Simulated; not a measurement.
# CuMnSi2, BLYP: a self-consistent calculation at fixed positions

Program: an electronic-structure code (development build), plane waves with its own PAW datasets. The cell is a known structure type with other elements put in, at an estimated volume. It was generated, and needn't be a real material.

## Input

Lengths are in Å, energies in eV and positions fractional. Keys for the starting density, mixing and convergence are left out.

```yaml
crystal:
  lattice:
    - [0.0, 3.20346073, 0.0]
    - [3.07127887, -1.60172986, 0.0]
    - [1.65139318, 0.0, -6.3397752]
  atoms:
    - { symbol: Cu, position: [0.5, 0.0, 0.5] }
    - { symbol: Mn, position: [0.0, 0.0, 0.0] }
    - { symbol: Si, position: [0.416, 0.832, 0.857] }
    - { symbol: Si, position: [0.584, 0.168, 0.143] }
kpoints:
  mp_grid: { grid: [6, 6, 3], shift: [0.0, 0.0, 0.0] }
magnetization:
  spin_polarized: false
scf:
  occupations: { method: fermi_dirac }
  lower_state_search: "off"
hamiltonian:
  pseudopotentials: { kind: paw }
  xc: blyp
basis:
  ecutwfc: 420
```

## Result

- Free energy: -11813.8410 eV per cell, -2953.4602 eV per atom (its zero depends on the PAW datasets)
- Energy extrapolated to zero smearing: -11813.7846 eV per cell
- Valence electrons: 42
- k-points at the start of the run: 34
- Spin: not polarised

Electrons near each atom are the smooth valence density's integral over a sphere (radii in Å: Cu 1.40, Mn 1.40, Si 1.40). The spheres may overlap, only waves up to 11 Å⁻¹ are summed, and the values aren't ionic charges.

| Atom | Electrons |
|---|---|
| Cu 1 | 18.41 |
| Mn 2 | 16.17 |
| Si 3 | 4.50 |
| Si 4 | 4.50 |

Long-wave Fourier components of the smooth valence density, as its integral over the cell times exp(-iG·r), in electrons:

| h k l | d, Å | Re | Im |
|---|---|---|---|
| 0 0 1 | 6.340 | -0.24 | 0.00 |
| 0 0 2 | 3.170 | 25.3 | 0.00 |
| 0 1 1 | 2.997 | -4.75 | 0.00 |
| 0 1 0 | 2.972 | 26.2 | 0.00 |
| 1 0 0 | 2.820 | -5.55 | 0.00 |
| 1 -1 0 | 2.820 | -5.55 | 0.00 |
| 1 0 1 | 2.699 | 23.4 | 0.00 |
| 1 -1 -1 | 2.699 | 23.4 | 0.00 |
| 0 1 2 | 2.506 | 21.5 | 0.00 |
| 1 -1 1 | 2.469 | 21.3 | 0.00 |
| 1 0 -1 | 2.469 | 21.3 | 0.00 |
| 0 1 -1 | 2.463 | -2.82 | 0.00 |
| 1 0 2 | 2.244 | -3.71 | 0.00 |
| 1 -1 -2 | 2.244 | -3.71 | 0.00 |

This state isn't known to be the ground state.
